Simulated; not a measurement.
# Ba2YCu4O8, PBE +U: a self-consistent calculation at fixed positions

Program: an electronic-structure code (development build), plane waves with its own PAW datasets. The cell matches entry 1559344 of the Crystallography Open Database, at 1.025 times its volume per atom.

## Input

Lengths are in Å, energies in eV and positions fractional. Keys for the starting density, mixing and convergence are left out.

```yaml
crystal:
  lattice:
    - [-3.86537464, 0.0, 0.0]
    - [0.0, -1.94982643, 13.68608782]
    - [0.0, 1.94982643, 13.68608782]
  atoms:
    - { symbol: Ba, position: [0.5, 0.6367, 0.6367] }
    - { symbol: Ba, position: [0.5, 0.3633, 0.3633] }
    - { symbol: "Y", position: [0.5, 0.5, 0.5] }
    - { symbol: Cu, position: [0.0, 0.2123, 0.2123], spin: 1.0 }
    - { symbol: Cu, position: [0.0, 0.7877, 0.7877], spin: 1.0 }
    - { symbol: Cu, position: [0.0, 0.0613, 0.0613], spin: 1.0 }
    - { symbol: Cu, position: [0.0, 0.9387, 0.9387], spin: -1.0 }
    - { symbol: O, position: [0.0, 0.1447, 0.1447] }
    - { symbol: O, position: [0.0, 0.8553, 0.8553] }
    - { symbol: O, position: [0.5, 0.0526, 0.0526] }
    - { symbol: O, position: [0.5, 0.9474, 0.9474] }
    - { symbol: O, position: [0.0, 0.5537, 0.5537] }
    - { symbol: O, position: [0.0, 0.4463, 0.4463] }
    - { symbol: O, position: [0.0, 0.7194, 0.7194] }
    - { symbol: O, position: [0.0, 0.2806, 0.2806] }
kpoints:
  mp_grid: { grid: [5, 5, 5], shift: [0.0, 0.0, 0.0] }
magnetization:
  spin_polarized: true
scf:
  occupations: { method: fermi_dirac, width: 0.1113 }
hamiltonian:
  pseudopotentials: { kind: paw }
  xc: pbe
  hubbard:
    projectors: all-electron-ortho-atomic
    sites: [{ species: Cu, l: d, u_eff: 6.07 }]
basis:
  ecutwfc: 420
```

## Result

- Free energy: -46787.6346 eV per cell, -3119.1756 eV per atom (its zero depends on the PAW datasets)
- Energy extrapolated to zero smearing: -46787.5902 eV per cell
- Valence electrons: 155
- k-points at the start of the run: 27
- Spin: collinear
- Total spin moment of the cell: about 0.3 μB

Electrons near each atom are the smooth valence density's integral over a sphere (radii in Å: Ba 1.40, Y 1.40, Cu 1.40, O 0.95). The spheres may overlap, only waves up to 11 Å⁻¹ are summed, and the values aren't ionic charges. The spin moments are the program's own, from other spheres that don't overlap.

| Atom | Electrons | Spin moment, μB |
|---|---|---|
| Ba 1 | 7.37 | 0.00 |
| Ba 2 | 7.37 | 0.00 |
| Y 3 | 8.88 | 0.00 |
| Cu 4 | 19.36 | 0.14 |
| Cu 5 | 19.36 | 0.13 |
| Cu 6 | 19.08 | 0.52 |
| Cu 7 | 19.08 | -0.52 |
| O 8 | 5.63 | 0.01 |
| O 9 | 5.63 | 0.01 |
| O 10 | 5.68 | 0.09 |
| O 11 | 5.68 | -0.09 |
| O 12 | 5.68 | 0.09 |
| O 13 | 5.68 | -0.09 |
| O 14 | 5.62 | 0.01 |
| O 15 | 5.62 | 0.01 |

Long-wave Fourier components of the smooth valence density, as its integral over the cell times exp(-iG·r), in electrons:

| h k l | d, Å | Re | Im |
|---|---|---|---|
| 0 1 1 | 13.686 | 6.04 | 0.00 |
| 0 2 2 | 6.843 | 19.4 | 0.00 |
| 0 3 3 | 4.562 | -20.7 | 0.00 |
| 1 0 0 | 3.865 | 67.1 | 0.00 |
| 0 0 1 | 3.861 | 27.9 | 0.00 |
| 0 1 0 | 3.861 | 27.9 | 0.00 |
| 1 1 1 | 3.720 | -22.4 | 0.00 |
| 1 -1 -1 | 3.720 | -22.4 | 0.00 |
| 0 1 2 | 3.586 | -9.86 | 0.00 |
| 0 2 1 | 3.586 | -9.86 | 0.00 |
| 0 4 4 | 3.421 | -38.5 | 0.00 |
| 1 2 2 | 3.366 | 18.7 | 0.00 |
| 1 -2 -2 | 3.366 | 18.7 | 0.00 |
| 0 2 3 | 3.176 | 5.79 | 0.00 |

This state isn't known to be the ground state.
